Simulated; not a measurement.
# P4Zn4K4, PBE: a self-consistent calculation at fixed positions

Program: an electronic-structure code (development build), plane waves with its own PAW datasets. The cell is disordered. It was generated, and needn't be a real material.

## Input

Lengths are in Å, energies in eV and positions fractional. Keys for the starting density, mixing and convergence are left out.

```yaml
crystal:
  lattice:
    - [6.57267, 0.998163, 0.108697]
    - [-1.384914, 6.393188, -0.115609]
    - [0.789637, 0.720789, 7.019468]
  atoms:
    - { symbol: P, position: [0.650729, 0.267307, 0.053961] }
    - { symbol: P, position: [0.578638, 0.189586, 0.69446] }
    - { symbol: P, position: [0.243176, 0.761795, 0.426772] }
    - { symbol: P, position: [0.262581, 0.095345, 0.558362] }
    - { symbol: Zn, position: [0.446909, 0.42411, 0.407341] }
    - { symbol: Zn, position: [8.1e-05, 0.86546, 0.855026] }
    - { symbol: Zn, position: [0.29028, 0.097005, 0.957501] }
    - { symbol: Zn, position: [0.408359, 0.639743, 0.704928] }
    - { symbol: K, position: [0.564388, 0.758974, 0.075079] }
    - { symbol: K, position: [0.034874, 0.374206, 0.222523] }
    - { symbol: K, position: [0.977519, 0.419047, 0.727002] }
    - { symbol: K, position: [0.805035, 0.867531, 0.483588] }
kpoints:
  mp_grid: { grid: [3, 3, 3], shift: [0.5, 0.5, 0.0] }
magnetization:
  spin_polarized: false
scf:
  occupations: { method: fermi_dirac }
  lower_state_search: "off"
hamiltonian:
  pseudopotentials: { kind: paw }
  xc: pbe
basis:
  ecutwfc: 420
```

## Result

- Free energy: -22447.8007 eV per cell, -1870.6501 eV per atom (its zero depends on the PAW datasets)
- Energy extrapolated to zero smearing: -22447.7089 eV per cell
- Valence electrons: 104
- k-points at the start of the run: 14
- Spin: not polarised

Electrons near each atom are the smooth valence density's integral over a sphere (radii in Å: P 1.39, Zn 1.40, K 1.40). The spheres may overlap, only waves up to 11 Å⁻¹ are summed, and the values aren't ionic charges.

| Atom | Electrons |
|---|---|
| P 1 | 4.15 |
| P 2 | 4.29 |
| P 3 | 4.37 |
| P 4 | 4.34 |
| Zn 5 | 11.14 |
| Zn 6 | 11.05 |
| Zn 7 | 11.12 |
| Zn 8 | 11.11 |
| K 9 | 7.94 |
| K 10 | 7.87 |
| K 11 | 7.94 |
| K 12 | 7.92 |

Long-wave Fourier components of the smooth valence density, as the integral over the cell of the density times exp(-iG·r), in electrons:

| h k l | d, Å | Re | Im |
|---|---|---|---|
| 0 0 1 | 7.013 | -0.42 | 14.1 |
| 1 0 0 | 6.565 | -6.93 | -13.4 |
| 0 1 0 | 6.514 | -2.20 | 3.45 |
| 1 0 1 | 5.184 | 10.4 | 4.16 |
| 0 1 1 | 4.943 | 5.32 | 4.67 |
| 1 -1 0 | 4.800 | 13.4 | 0.90 |
| 0 1 -1 | 4.619 | 22.4 | -8.28 |
| 1 0 -1 | 4.479 | 1.27 | -6.46 |
| 1 1 0 | 4.466 | 3.20 | -0.18 |
| 1 -1 1 | 4.069 | 1.21 | -11.7 |
| 1 1 1 | 4.043 | -10.1 | -7.17 |
| 1 -1 -1 | 3.861 | -10.0 | -8.15 |
| 1 1 -1 | 3.541 | -9.05 | -21.5 |
| 0 0 2 | 3.506 | 2.84 | 7.16 |

This state isn't known to be the ground state.
